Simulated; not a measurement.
# O2As4Ba4Mn4, PBE: a self-consistent calculation at fixed positions

Program: an electronic-structure code (development build), plane waves with its own PAW datasets. The cell is a known structure type with other elements put in, then strained and with its atoms displaced. It was generated, and needn't be a real material.

## Input

Lengths are in Å, energies in eV and positions fractional. Keys for the starting density, mixing and convergence are left out.

```yaml
crystal:
  lattice:
    - [4.465068, -0.036239, 0.066883]
    - [-2.263918, 4.006211, -0.018734]
    - [0.284574, 0.072261, 19.543014]
  atoms:
    - { symbol: O, position: [0.329697, 0.658331, 0.747804] }
    - { symbol: O, position: [0.675941, 0.342764, 0.24925] }
    - { symbol: As, position: [0.336616, 0.665718, 0.388285] }
    - { symbol: As, position: [0.672223, 0.341748, 0.886809] }
    - { symbol: As, position: [0.3324, 0.663403, 0.111626] }
    - { symbol: As, position: [0.667123, 0.333568, 0.613463] }
    - { symbol: Ba, position: [0.993374, 0.007002, 0.251522] }
    - { symbol: Ba, position: [0.001745, 0.004692, 0.749919] }
    - { symbol: Ba, position: [0.013759, 0.009295, 0.998894] }
    - { symbol: Ba, position: [0.999405, 0.000888, 0.499776] }
    - { symbol: Mn, position: [0.335706, 0.667631, 0.64979] }
    - { symbol: Mn, position: [0.66632, 0.333405, 0.149608] }
    - { symbol: Mn, position: [0.3353, 0.663919, 0.850551] }
    - { symbol: Mn, position: [0.670376, 0.328063, 0.350695] }
kpoints:
  mp_grid: { grid: [5, 5, 1], shift: [0.5, 0.0, 0.0] }
magnetization:
  spin_polarized: false
scf:
  occupations: { method: fermi_dirac }
  lower_state_search: "off"
hamiltonian:
  pseudopotentials: { kind: paw }
  xc: pbe
basis:
  ecutwfc: 420
```

## Result

- Free energy: -59955.5588 eV per cell, -4282.5399 eV per atom (its zero depends on the PAW datasets)
- Energy extrapolated to zero smearing: -59955.1284 eV per cell
- Valence electrons: 172
- k-points at the start of the run: 13
- Spin: not polarised

Electrons near each atom are the smooth valence density's integral over a sphere (radii in Å: O 0.95, As 1.40, Ba 1.40, Mn 1.40). The spheres may overlap, only waves up to 11 Å⁻¹ are summed, and the values aren't ionic charges.

| Atom | Electrons |
|---|---|
| O 1 | 5.65 |
| O 2 | 5.65 |
| As 3 | 13.95 |
| As 4 | 13.96 |
| As 5 | 13.94 |
| As 6 | 13.94 |
| Ba 7 | 7.45 |
| Ba 8 | 7.45 |
| Ba 9 | 7.35 |
| Ba 10 | 7.35 |
| Mn 11 | 14.39 |
| Mn 12 | 14.32 |
| Mn 13 | 14.27 |
| Mn 14 | 14.29 |

Long-wave Fourier components of the smooth valence density, as the integral over the cell of the density times exp(-iG·r), in electrons:

| h k l | d, Å | Re | Im |
|---|---|---|---|
| 0 0 1 | 19.536 | -0.13 | 0.31 |
| 0 0 2 | 9.768 | -20.2 | 0.13 |
| 0 0 3 | 6.512 | 0.47 | -0.40 |
| 0 0 4 | 4.884 | -54.3 | 0.61 |
| 0 1 0 | 3.988 | -32.9 | -0.79 |
| 1 -1 0 | 3.922 | -31.3 | 1.22 |
| 0 1 1 | 3.913 | -16.8 | -0.70 |
| 0 0 5 | 3.907 | -0.56 | -0.99 |
| 0 1 -1 | 3.901 | 14.9 | 0.48 |
| 1 0 0 | 3.868 | -31.3 | 0.41 |
| 1 -1 1 | 3.862 | -14.6 | 0.15 |
| 1 -1 -1 | 3.829 | 15.5 | -1.20 |
| 1 0 1 | 3.816 | 16.2 | -0.75 |
| 1 0 -1 | 3.773 | -15.6 | -0.19 |

This state isn't known to be the ground state. Spin polarisation was switched off, and a magnetic state may lie much lower.
